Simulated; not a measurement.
# Pt8Tl4, a composed functional: a self-consistent calculation at fixed positions

Program: an electronic-structure code (development build), plane waves with its own PAW datasets. The cell is a slab in vacuum. It was generated, and needn't be a real material.

## Input

Lengths are in Å, energies in eV and positions fractional. Keys for the starting density, mixing and convergence are left out.

```yaml
crystal:
  lattice:
    - [8.078156, 0.0, 0.0]
    - [0.014091, -8.90198, 0.0]
    - [0.0, 0.0, 20.59988201]
  atoms:
    - { symbol: Pt, position: [0.146069, 0.060215, 0.41262372] }
    - { symbol: Pt, position: [0.048719, 0.584446, 0.54034728] }
    - { symbol: Pt, position: [0.439622, 0.433519, 0.5160762] }
    - { symbol: Pt, position: [0.716832, 0.957792, 0.44503244] }
    - { symbol: Pt, position: [0.68252, 0.715695, 0.58737628] }
    - { symbol: Pt, position: [0.165364, 0.225691, 0.5674892] }
    - { symbol: Pt, position: [0.38434, 0.808996, 0.49230279] }
    - { symbol: Pt, position: [0.859289, 0.311233, 0.46463132] }
    - { symbol: Tl, position: [0.200842, 0.37932, 0.42744958] }
    - { symbol: Tl, position: [0.011964, 0.91895, 0.54499931] }
    - { symbol: Tl, position: [0.501066, 0.134978, 0.52404729] }
    - { symbol: Tl, position: [0.719678, 0.618548, 0.42892371] }
kpoints:
  mp_grid: { grid: [3, 2, 1], shift: [0.5, 0.0, 0.0] }
magnetization:
  spin_polarized: false
scf:
  occupations: { method: fermi_dirac }
  lower_state_search: "off"
hamiltonian:
  pseudopotentials: { kind: paw }
  xc:
    exchange: { pbe: { weight: 1.0, kappa: 0.945, mu: 0.101 } }
    correlation: pbe
efield:
  axis: 3
  dipole_correction: true
  amplitude: -0.257
basis:
  ecutwfc: 420
```

## Result

- Free energy: -143590.7597 eV per cell, -11965.8966 eV per atom (its zero depends on the PAW datasets)
- Energy extrapolated to zero smearing: -143590.4898 eV per cell
- Valence electrons: 196
- k-points at the start of the run: 4
- Spin: not polarised

Electrons near each atom are the smooth valence density's integral over a sphere (radii in Å: Pt 1.40, Tl 1.40). The spheres may overlap, only waves up to 11 Å⁻¹ are summed, and the values aren't ionic charges.

| Atom | Electrons |
|---|---|
| Pt 1 | 16.54 |
| Pt 2 | 16.49 |
| Pt 3 | 16.65 |
| Pt 4 | 16.56 |
| Pt 5 | 16.49 |
| Pt 6 | 16.56 |
| Pt 7 | 16.48 |
| Pt 8 | 16.52 |
| Tl 9 | 11.21 |
| Tl 10 | 11.10 |
| Tl 11 | 11.18 |
| Tl 12 | 11.11 |

Long-wave Fourier components of the smooth valence density, as its integral over the cell times exp(-iG·r), in electrons:

| h k l | d, Å | Re | Im |
|---|---|---|---|
| 0 0 1 | 20.600 | -181 | -2.72 |
| 0 0 2 | 10.300 | 142 | 4.10 |
| 0 1 0 | 8.902 | 1.59 | -3.48 |
| 0 1 1 | 8.172 | -8.54 | -3.47 |
| 0 1 -1 | 8.172 | 7.47 | 10.8 |
| 1 0 0 | 8.078 | 8.14 | -5.96 |
| 1 0 1 | 7.521 | -4.78 | 3.33 |
| 1 0 -1 | 7.521 | -7.00 | 8.55 |
| 0 0 3 | 6.867 | -89.3 | -3.38 |
| 0 1 2 | 6.735 | 10.8 | 8.15 |
| 0 1 -2 | 6.735 | -15.2 | -16.1 |
| 1 0 2 | 6.356 | -4.61 | -2.40 |
| 1 0 -2 | 6.356 | 4.25 | -9.40 |
| 1 1 0 | 5.987 | -26.7 | -17.5 |

This state isn't known to be the ground state.
